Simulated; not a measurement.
# B6Nd10, PBE: a self-consistent calculation at fixed positions

Program: an electronic-structure code (development build), plane waves with its own PAW datasets. The cell is a known structure type with other elements put in, then strained and with its atoms displaced. It was generated, and needn't be a real material.

## Input

Lengths are in Å, energies in eV and positions fractional. Keys for the starting density, mixing and convergence are left out.

```yaml
crystal:
  lattice:
    - [8.329575, -0.075418, 0.135011]
    - [-4.230101, 7.469443, -0.159394]
    - [0.101541, -0.079799, 6.326259]
  atoms:
    - { symbol: B, position: [0.590656, 0.007223, 0.253393] }
    - { symbol: B, position: [0.586541, 0.590653, 0.740842] }
    - { symbol: B, position: [0.000565, 0.601806, 0.257053] }
    - { symbol: B, position: [0.404577, 0.001559, 0.746255] }
    - { symbol: B, position: [0.406475, 0.412471, 0.256742] }
    - { symbol: B, position: [0.003571, 0.406664, 0.746923] }
    - { symbol: Nd, position: [0.339864, 0.670927, 0.995095] }
    - { symbol: Nd, position: [0.660462, 0.334616, 0.499352] }
    - { symbol: Nd, position: [0.666498, 0.325465, 0.000847] }
    - { symbol: Nd, position: [0.331072, 0.66831, 0.497271] }
    - { symbol: Nd, position: [0.240165, 0.004394, 0.253005] }
    - { symbol: Nd, position: [0.231186, 0.232712, 0.744605] }
    - { symbol: Nd, position: [0.994794, 0.23223, 0.250083] }
    - { symbol: Nd, position: [0.760844, 0.002528, 0.751699] }
    - { symbol: Nd, position: [0.762815, 0.76739, 0.244624] }
    - { symbol: Nd, position: [0.003541, 0.764657, 0.74687] }
kpoints:
  mp_grid: { grid: [3, 3, 3], shift: [0.0, 0.5, 0.0] }
magnetization:
  spin_polarized: false
scf:
  occupations: { method: fermi_dirac }
  lower_state_search: "off"
hamiltonian:
  pseudopotentials: { kind: paw }
  xc: pbe
basis:
  ecutwfc: 420
```

## Result

- Free energy: -74225.9782 eV per cell, -4639.1236 eV per atom (its zero depends on the PAW datasets)
- Energy extrapolated to zero smearing: -74223.3461 eV per cell
- Valence electrons: 158
- k-points at the start of the run: 14
- Spin: not polarised

Electrons near each atom are the smooth valence density's integral over a sphere (radii in Å: B 1.15, Nd 1.40). The spheres may overlap, only waves up to 11 Å⁻¹ are summed, and the values aren't ionic charges.

| Atom | Electrons |
|---|---|
| B 1 | 2.31 |
| B 2 | 2.29 |
| B 3 | 2.29 |
| B 4 | 2.31 |
| B 5 | 2.29 |
| B 6 | 2.30 |
| Nd 7 | 11.56 |
| Nd 8 | 11.57 |
| Nd 9 | 11.56 |
| Nd 10 | 11.57 |
| Nd 11 | 11.52 |
| Nd 12 | 11.52 |
| Nd 13 | 11.52 |
| Nd 14 | 11.52 |
| Nd 15 | 11.52 |
| Nd 16 | 11.51 |

Long-wave Fourier components of the smooth valence density, as its integral over the cell times exp(-iG·r), in electrons:

| h k l | d, Å | Re | Im |
|---|---|---|---|
| 0 1 0 | 7.429 | 2.30 | -0.51 |
| 1 -1 0 | 7.317 | -0.18 | 0.37 |
| 1 0 0 | 7.210 | -0.43 | -0.16 |
| 0 0 1 | 6.322 | -0.89 | 0.05 |
| 1 -1 1 | 4.882 | -0.78 | 0.81 |
| 0 1 -1 | 4.874 | 1.00 | 0.50 |
| 1 0 1 | 4.791 | 0.57 | 1.86 |
| 0 1 1 | 4.758 | 0.56 | -0.03 |
| 1 0 -1 | 4.717 | -1.04 | 1.05 |
| 1 -1 -1 | 4.692 | -0.32 | 1.60 |
| 1 -2 0 | 4.289 | 16.7 | 0.05 |
| 1 1 0 | 4.225 | 17.2 | 0.05 |
| 2 -1 0 | 4.163 | 15.7 | -0.11 |
| 0 2 0 | 3.715 | -26.7 | -1.41 |

This state isn't known to be the ground state.
